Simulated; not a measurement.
# Sn2S2Ni3, r2SCAN: a self-consistent calculation at fixed positions

Program: an electronic-structure code (development build), plane waves with its own PAW datasets. The cell is a slab in vacuum. It was generated, and needn't be a real material.

## Input

Lengths are in Å, energies in eV and positions fractional. Keys for the starting density, mixing and convergence are left out.

```yaml
crystal:
  lattice:
    - [5.511446, 0.0, 0.0]
    - [2.691241, -4.803816, 0.0]
    - [0.0, 0.0, 20.53552678]
  atoms:
    - { symbol: Sn, position: [0.640766, 0.619841, 0.47801289] }
    - { symbol: S, position: [0.257998, 0.247892, 0.41391682] }
    - { symbol: S, position: [0.013563, 0.01236, 0.54181527] }
    - { symbol: Ni, position: [0.114266, 0.647164, 0.47754921], spin: 2.0 }
    - { symbol: Ni, position: [0.779743, 0.796211, 0.58499841], spin: 2.0 }
    - { symbol: Ni, position: [0.633174, 0.11678, 0.47893296], spin: 2.0 }
    - { symbol: Sn, position: [0.285896, 0.300795, 0.58608318] }
kpoints:
  mp_grid: { grid: [4, 4, 1], shift: [0.5, 0.0, 0.0] }
magnetization:
  spin_polarized: true
scf:
  occupations: { method: fermi_dirac }
hamiltonian:
  pseudopotentials: { kind: paw }
  xc: r2scan
efield:
  axis: 3
  dipole_correction: true
  amplitude: 0.145
basis:
  ecutwfc: 500
```

## Result

- Free energy: -31423.4450 eV per cell, -4489.0636 eV per atom (its zero depends on the PAW datasets)
- Energy extrapolated to zero smearing: -31423.3738 eV per cell
- Valence electrons: 94
- k-points at the start of the run: 8
- Spin: collinear
- Total spin moment of the cell: about 1.9 μB

Electrons near each atom are the smooth valence density's integral over a sphere (radii in Å: Sn 1.40, S 1.32, Ni 1.38). The spheres may overlap, only waves up to 11 Å⁻¹ are summed, and the values aren't ionic charges. The spin moments are the program's own, from other spheres that don't overlap.

| Atom | Electrons | Spin moment, μB |
|---|---|---|
| Sn 1 | 12.11 | 0.03 |
| S 2 | 5.18 | 0.08 |
| S 3 | 5.39 | 0.09 |
| Ni 4 | 17.63 | 0.38 |
| Ni 5 | 17.39 | 0.75 |
| Ni 6 | 17.67 | 0.41 |
| Sn 7 | 12.06 | -0.02 |

Long-wave Fourier components of the smooth valence density, as its integral over the cell times exp(-iG·r), in electrons:

| h k l | d, Å | Re | Im |
|---|---|---|---|
| 0 0 1 | 20.535 | -87.0 | 7.84 |
| 0 0 2 | 10.268 | 68.4 | -11.7 |
| 0 0 3 | 6.845 | -44.4 | 9.27 |
| 0 0 4 | 5.134 | 22.0 | -0.55 |
| 1 0 0 | 4.808 | -0.91 | 10.0 |
| 0 1 0 | 4.804 | -0.14 | 9.65 |
| 1 1 0 | 4.753 | -23.1 | 33.4 |
| 1 0 1 | 4.682 | -2.38 | -7.77 |
| 1 0 -1 | 4.682 | 4.47 | -12.1 |
| 0 1 1 | 4.678 | -2.85 | -7.03 |
| 0 1 -1 | 4.678 | 3.59 | -12.1 |
| 1 1 1 | 4.630 | 15.8 | -39.9 |
| 1 1 -1 | 4.630 | 22.7 | -22.6 |
| 1 0 2 | 4.354 | 4.08 | 5.49 |

This state isn't known to be the ground state.
